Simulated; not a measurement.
# Pa8, PBE: a self-consistent calculation at fixed positions

Program: an electronic-structure code (development build), plane waves with its own PAW datasets. The cell is strained, with displaced atoms. It was generated, and needn't be a real material.

## Input

Lengths are in Å, energies in eV and positions fractional. Keys for the starting density, mixing and convergence are left out.

```yaml
crystal:
  lattice:
    - [-3.907969, 3.939422, 3.222471]
    - [3.92472, -3.936645, 3.239409]
    - [3.930256, 3.958931, -3.219104]
  atoms:
    - { symbol: Pa, position: [0.001246, 0.995588, 0.001411] }
    - { symbol: Pa, position: [0.004575, 0.495672, 0.987267] }
    - { symbol: Pa, position: [0.503869, 0.003835, 0.009187] }
    - { symbol: Pa, position: [0.516435, 0.020749, 0.505612] }
    - { symbol: Pa, position: [0.508748, 0.50288, 0.006901] }
    - { symbol: Pa, position: [0.494998, 0.489542, 0.485196] }
    - { symbol: Pa, position: [0.979644, 0.984824, 0.501697] }
    - { symbol: Pa, position: [0.990084, 0.499269, 0.499067] }
kpoints:
  mp_grid: { grid: [4, 4, 3], shift: [0.5, 0.5, 0.5] }
magnetization:
  spin_polarized: false
scf:
  occupations: { method: fermi_dirac }
  lower_state_search: "off"
hamiltonian:
  pseudopotentials: { kind: paw }
  xc: pbe
basis:
  ecutwfc: 420
```

## Result

- Free energy: -109182.4899 eV per cell, -13647.8112 eV per atom (its zero depends on the PAW datasets)
- Energy extrapolated to zero smearing: -109182.1692 eV per cell
- Valence electrons: 104
- k-points at the start of the run: 24
- Spin: not polarised

Electrons near each atom are the smooth valence density's integral over a sphere (radii in Å: Pa 1.40). The spheres may overlap, only waves up to 11 Å⁻¹ are summed, and the values aren't ionic charges.

| Atom | Electrons |
|---|---|
| Pa 1 | 10.01 |
| Pa 2 | 10.01 |
| Pa 3 | 10.01 |
| Pa 4 | 10.03 |
| Pa 5 | 10.01 |
| Pa 6 | 10.02 |
| Pa 7 | 10.02 |
| Pa 8 | 10.02 |

Long-wave Fourier components of the smooth valence density, as its integral over the cell times exp(-iG·r), in electrons:

| h k l | d, Å | Re | Im |
|---|---|---|---|
| 0 0 1 | 5.585 | -0.01 | -0.80 |
| 1 -1 0 | 5.554 | 0.01 | -0.99 |
| 1 0 0 | 5.003 | -0.03 | 2.73 |
| 0 1 0 | 5.003 | -0.10 | -1.00 |
| 0 1 -1 | 4.999 | 0.09 | 0.52 |
| 1 0 -1 | 4.978 | 0.02 | -4.06 |
| 1 -1 1 | 3.949 | -0.02 | -0.83 |
| 1 -1 -1 | 3.927 | 0.12 | 1.83 |
| 1 1 -1 | 3.231 | 0.04 | -1.64 |
| 1 0 1 | 3.106 | -0.01 | 0.07 |
| 0 1 1 | 3.101 | 0.05 | 0.71 |
| 0 1 -2 | 3.098 | 0.03 | 1.92 |
| 1 -2 1 | 3.093 | -0.01 | 0.76 |
| 2 -1 0 | 3.089 | -0.01 | 0.37 |

This state isn't known to be the ground state.
